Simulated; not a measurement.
# Cs2AgAuCl6, PBE: a self-consistent calculation at fixed positions

Program: an electronic-structure code (development build), plane waves with its own PAW datasets. The cell is strained, with displaced atoms. It was generated, and needn't be a real material.

## Input

Lengths are in Å, energies in eV and positions fractional. Keys for the starting density, mixing and convergence are left out.

```yaml
crystal:
  lattice:
    - [0.111152, 5.288826, 5.146251]
    - [5.192683, 0.054064, 5.203339]
    - [5.286682, 5.439913, -0.039935]
  atoms:
    - { symbol: Cs, position: [0.253656, 0.228446, 0.263607] }
    - { symbol: Cs, position: [0.740323, 0.787448, 0.730654] }
    - { symbol: Ag, position: [0.491859, 0.5001, 0.50881] }
    - { symbol: Au, position: [0.016019, 0.978236, 0.000763] }
    - { symbol: Cl, position: [0.724443, 0.221952, 0.275096] }
    - { symbol: Cl, position: [0.235224, 0.753978, 0.2581] }
    - { symbol: Cl, position: [0.243164, 0.763185, 0.748973] }
    - { symbol: Cl, position: [0.769884, 0.21272, 0.781625] }
    - { symbol: Cl, position: [0.238554, 0.259266, 0.753018] }
    - { symbol: Cl, position: [0.746045, 0.787395, 0.217108] }
kpoints:
  mp_grid: { grid: [3, 3, 3], shift: [0.0, 0.0, 0.5] }
magnetization:
  spin_polarized: false
scf:
  occupations: { method: cold, width: 0.0626 }
  lower_state_search: "off"
hamiltonian:
  pseudopotentials: { kind: paw }
  xc: pbe
basis:
  ecutwfc: 420
```

## Result

- Free energy: -38568.4057 eV per cell, -3856.8406 eV per atom (its zero depends on the PAW datasets)
- Energy extrapolated to zero smearing: -38568.4061 eV per cell
- Valence electrons: 98
- k-points at the start of the run: 14
- Spin: not polarised

Electrons near each atom are the smooth valence density's integral over a sphere (radii in Å: Cs 1.40, Ag 1.40, Au 1.40, Cl 1.28). The spheres may overlap, only waves up to 11 Å⁻¹ are summed, and the values aren't ionic charges.

| Atom | Electrons |
|---|---|
| Cs 1 | 6.69 |
| Cs 2 | 6.69 |
| Ag 3 | 17.83 |
| Au 4 | 17.72 |
| Cl 5 | 6.17 |
| Cl 6 | 6.17 |
| Cl 7 | 6.22 |
| Cl 8 | 6.18 |
| Cl 9 | 6.17 |
| Cl 10 | 6.21 |

Long-wave Fourier components of the smooth valence density, as the integral over the cell of the density times exp(-iG·r), in electrons:

| h k l | d, Å | Re | Im |
|---|---|---|---|
| 0 0 1 | 6.155 | -0.44 | 0.91 |
| 1 1 1 | 6.094 | 1.02 | 0.62 |
| 0 1 0 | 6.012 | 6.02 | 2.17 |
| 1 0 0 | 5.926 | -0.10 | -2.56 |
| 1 0 1 | 5.334 | 31.6 | 1.29 |
| 1 1 0 | 5.194 | 31.1 | 5.49 |
| 0 1 1 | 5.181 | 31.1 | 1.06 |
| 1 1 2 | 3.791 | 27.7 | 1.83 |
| 0 1 -1 | 3.756 | 27.5 | 3.33 |
| 2 1 1 | 3.687 | 27.0 | 1.37 |
| 1 2 1 | 3.675 | 27.1 | 2.57 |
| 1 0 -1 | 3.661 | 27.1 | 0.04 |
| 1 -1 0 | 3.646 | 26.5 | 0.38 |
| 1 0 2 | 3.251 | -0.46 | 0.45 |

This state isn't known to be the ground state.
